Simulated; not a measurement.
# Ba2CrClO2, a composed functional: a self-consistent calculation at fixed positions

Program: an electronic-structure code (development build), plane waves with its own PAW datasets. The cell is a known structure type with other elements put in, at an estimated volume. It was generated, and needn't be a real material.

## Input

Lengths are in Å, energies in eV and positions fractional. Keys for the starting density, mixing and convergence are left out.

```yaml
crystal:
  lattice:
    - [2.148054, 3.720536, 0.0]
    - [-2.148054, 3.720536, 0.0]
    - [0.0, -2.480357, 9.59504]
  atoms:
    - { symbol: Ba, position: [0.255, 0.255, 0.765] }
    - { symbol: Ba, position: [0.745, 0.745, 0.235] }
    - { symbol: Cr, position: [0.5, 0.5, 0.5], spin: 3.0 }
    - { symbol: Cl, position: [0.0, 0.0, 0.0] }
    - { symbol: O, position: [0.437, 0.437, 0.311] }
    - { symbol: O, position: [0.563, 0.563, 0.689] }
kpoints:
  mp_grid: { grid: [3, 3, 1], shift: [0, 0, 0] }
magnetization:
  spin_polarized: true
scf:
  occupations: { method: fermi_dirac }
hamiltonian:
  pseudopotentials: { kind: paw }
  xc:
    exchange: hjs_pbesol
    correlation: pbesol
    exx: { coeff: 0.183, omega: 0.235 }
basis:
  ecutwfc: 420
```

## Result

The hybrid ran on the mesh above. Its free energy and density were then corrected to a 5×5×2 mesh, by adding the change that a PBEsol run showed between the two meshes.

- Free energy: -17317.8859 eV per cell, -2886.3143 eV per atom (its zero depends on the PAW datasets)
- Valence electrons: 53
- k-points at the start of the run: 4
- Spin: collinear
- Total spin moment of the cell: about 3.5 μB

Electrons near each atom are the smooth valence density's integral over a sphere (radii in Å: Ba 1.40, Cr 1.40, Cl 1.28, O 0.95). The spheres may overlap, only waves up to 11 Å⁻¹ are summed, and the values aren't ionic charges. The spin moments are the program's own, from other spheres that don't overlap.

| Atom | Electrons | Spin moment, μB |
|---|---|---|
| Ba 1 | 7.39 | 0.00 |
| Ba 2 | 7.39 | 0.00 |
| Cr 3 | 13.83 | 2.50 |
| Cl 4 | 6.22 | 0.00 |
| O 5 | 5.72 | -0.04 |
| O 6 | 5.72 | -0.04 |

Long-wave Fourier components of the smooth valence density, as its integral over the cell times exp(-iG·r), in electrons:

| h k l | d, Å | Re | Im |
|---|---|---|---|
| 0 0 1 | 9.595 | -9.59 | 0.00 |
| 0 0 2 | 4.798 | -3.07 | 0.00 |
| 1 0 0 | 3.690 | -15.7 | 0.00 |
| 1 1 -1 | 3.690 | -15.7 | 0.00 |
| 0 1 0 | 3.690 | -15.7 | 0.00 |
| 1 0 -1 | 3.602 | 12.7 | 0.00 |
| 1 1 0 | 3.602 | 12.6 | 0.00 |
| 0 1 -1 | 3.602 | 12.7 | 0.00 |
| 1 0 1 | 3.305 | 21.8 | 0.00 |
| 1 1 -2 | 3.305 | 21.8 | 0.00 |
| 0 1 1 | 3.305 | 21.8 | 0.00 |
| 0 0 3 | 3.198 | 0.54 | 0.00 |
| 1 0 -2 | 3.125 | -3.18 | 0.00 |
| 0 1 -2 | 3.125 | -3.18 | 0.00 |

This state isn't known to be the ground state.
